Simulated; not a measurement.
# Rh2Tb4, PBE: a self-consistent calculation at fixed positions

Program: an electronic-structure code (development build), plane waves with its own PAW datasets. The cell is a known structure type with other elements put in, at an estimated volume. It was generated, and needn't be a real material.

## Input

Lengths are in Å, energies in eV and positions fractional. Keys for the starting density, mixing and convergence are left out.

```yaml
crystal:
  lattice:
    - [0.0, 3.16118247, 3.16118247]
    - [6.32236494, 0.0, 6.32236494]
    - [3.16118247, 3.16118247, 0.0]
  atoms:
    - { symbol: Rh, position: [0.0, 0.0, 0.0], spin: 1.0 }
    - { symbol: Rh, position: [0.0, 0.5, 0.0], spin: 1.0 }
    - { symbol: Tb, position: [0.25, 0.125, 0.25], spin: 6.0 }
    - { symbol: Tb, position: [0.25, 0.625, 0.25], spin: 6.0 }
    - { symbol: Tb, position: [0.75, 0.375, 0.75], spin: 6.0 }
    - { symbol: Tb, position: [0.75, 0.875, 0.75], spin: 6.0 }
kpoints:
  mp_grid: { grid: [5, 3, 5], shift: [0.0, 0.5, 0.0] }
magnetization:
  spin_polarized: true
scf:
  occupations: { method: fermi_dirac }
hamiltonian:
  pseudopotentials: { kind: paw }
  xc: pbe
basis:
  ecutwfc: 420
```

## Result

- Free energy: -52582.0854 eV per cell, -8763.6809 eV per atom (its zero depends on the PAW datasets)
- Energy extrapolated to zero smearing: -52581.7246 eV per cell
- Valence electrons: 110
- k-points at the start of the run: 38 (the crystal's symmetry wasn't imposed)
- Spin: collinear
- Total spin moment of the cell: about 23.3 μB

Electrons near each atom are the smooth valence density's integral over a sphere (radii in Å: Rh 1.40, Tb 1.40). The spheres may overlap, only waves up to 11 Å⁻¹ are summed, and the values aren't ionic charges. The spin moments are the program's own, from other spheres that don't overlap.

| Atom | Electrons | Spin moment, μB |
|---|---|---|
| Rh 1 | 16.70 | -0.02 |
| Rh 2 | 16.70 | -0.02 |
| Tb 3 | 17.12 | 5.81 |
| Tb 4 | 17.12 | 5.81 |
| Tb 5 | 17.12 | 5.81 |
| Tb 6 | 17.12 | 5.81 |

Long-wave Fourier components of the smooth valence density, as its integral over the cell times exp(-iG·r), in electrons:

| h k l | d, Å | Re | Im |
|---|---|---|---|
| 0 0 1 | 3.650 | 24.7 | 0.00 |
| 0 2 0 | 3.650 | 24.7 | 0.00 |
| 1 0 0 | 3.650 | 24.7 | 0.00 |
| 1 2 1 | 3.650 | 24.7 | 0.00 |
| 0 2 1 | 3.161 | -25.5 | 0.00 |
| 1 0 1 | 3.161 | -25.5 | 0.00 |
| 1 2 0 | 3.161 | -25.5 | 0.00 |
| 0 2 -1 | 2.235 | 50.6 | 0.00 |
| 1 0 -1 | 2.235 | 50.6 | 0.00 |
| 1 2 2 | 2.235 | 50.5 | 0.00 |
| 1 4 1 | 2.235 | 50.6 | 0.00 |
| 1 -2 0 | 2.235 | 50.6 | 0.00 |
| 2 2 1 | 2.235 | 50.5 | 0.00 |
| 0 2 2 | 1.906 | 12.1 | 0.00 |

This state isn't known to be the ground state. An open f shell has many self-consistent states, and a run often ends in a higher one.
